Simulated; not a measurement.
# Ga2Cu, PBE0: a self-consistent calculation at fixed positions

Program: an electronic-structure code (development build), plane waves with its own PAW datasets. The cell is strained, with displaced atoms. It was generated, and needn't be a real material.

## Input

Lengths are in Å, energies in eV and positions fractional. Keys for the starting density, mixing and convergence are left out.

```yaml
crystal:
  lattice:
    - [2.794806, -0.00583, 0.079393]
    - [-0.00583, 2.853359, -0.131592]
    - [0.163808, -0.271507, 5.849544]
  atoms:
    - { symbol: Ga, position: [0.436625, 0.48063, 0.279242] }
    - { symbol: Ga, position: [0.533035, 0.495206, 0.707852] }
    - { symbol: Cu, position: [0.025119, 0.016533, 0.983779], spin: 1.0 }
kpoints:
  mp_grid: { grid: [4, 4, 2], shift: [0, 0, 0] }
magnetization:
  spin_polarized: true
scf:
  occupations: { method: fermi_dirac }
hamiltonian:
  pseudopotentials: { kind: paw }
  xc: pbe0
basis:
  ecutwfc: 420
```

## Result

The hybrid ran on the mesh above. Its free energy and density were then corrected to a 6×6×3 mesh, by adding the change that a PBE run showed between the two meshes.

- Free energy: -14191.5070 eV per cell, -4730.5023 eV per atom (its zero depends on the PAW datasets)
- Valence electrons: 45
- k-points at the start of the run: 20
- Spin: collinear, with every site's spin moment under 0.01 μB

Electrons near each atom are the smooth valence density's integral over a sphere (radii in Å: Ga 1.40, Cu 1.40). The spheres may overlap, only waves up to 11 Å⁻¹ are summed, and the values aren't ionic charges.

| Atom | Electrons |
|---|---|
| Ga 1 | 12.00 |
| Ga 2 | 12.08 |
| Cu 3 | 18.75 |

Long-wave Fourier components of the smooth valence density, as its integral over the cell times exp(-iG·r), in electrons:

| h k l | d, Å | Re | Im |
|---|---|---|---|
| 0 0 1 | 5.824 | 12.3 | 1.58 |
| 0 0 2 | 2.912 | -1.87 | 1.62 |
| 0 1 0 | 2.844 | -3.36 | -2.82 |
| 1 0 0 | 2.792 | -2.61 | -3.82 |
| 0 1 -1 | 2.654 | 18.0 | -2.66 |
| 1 0 1 | 2.574 | 12.2 | -0.95 |
| 0 1 1 | 2.468 | 16.0 | 0.30 |
| 1 0 -1 | 2.464 | 20.8 | -2.96 |
| 0 1 -2 | 2.135 | 24.2 | -3.69 |
| 1 0 2 | 2.074 | 25.5 | 3.01 |
| 1 -1 0 | 1.992 | 24.7 | -0.35 |
| 1 1 0 | 1.992 | 23.8 | -0.72 |
| 1 0 -2 | 1.961 | 20.5 | -3.82 |
| 1 -1 1 | 1.949 | 11.5 | 0.56 |

This state isn't known to be the ground state.
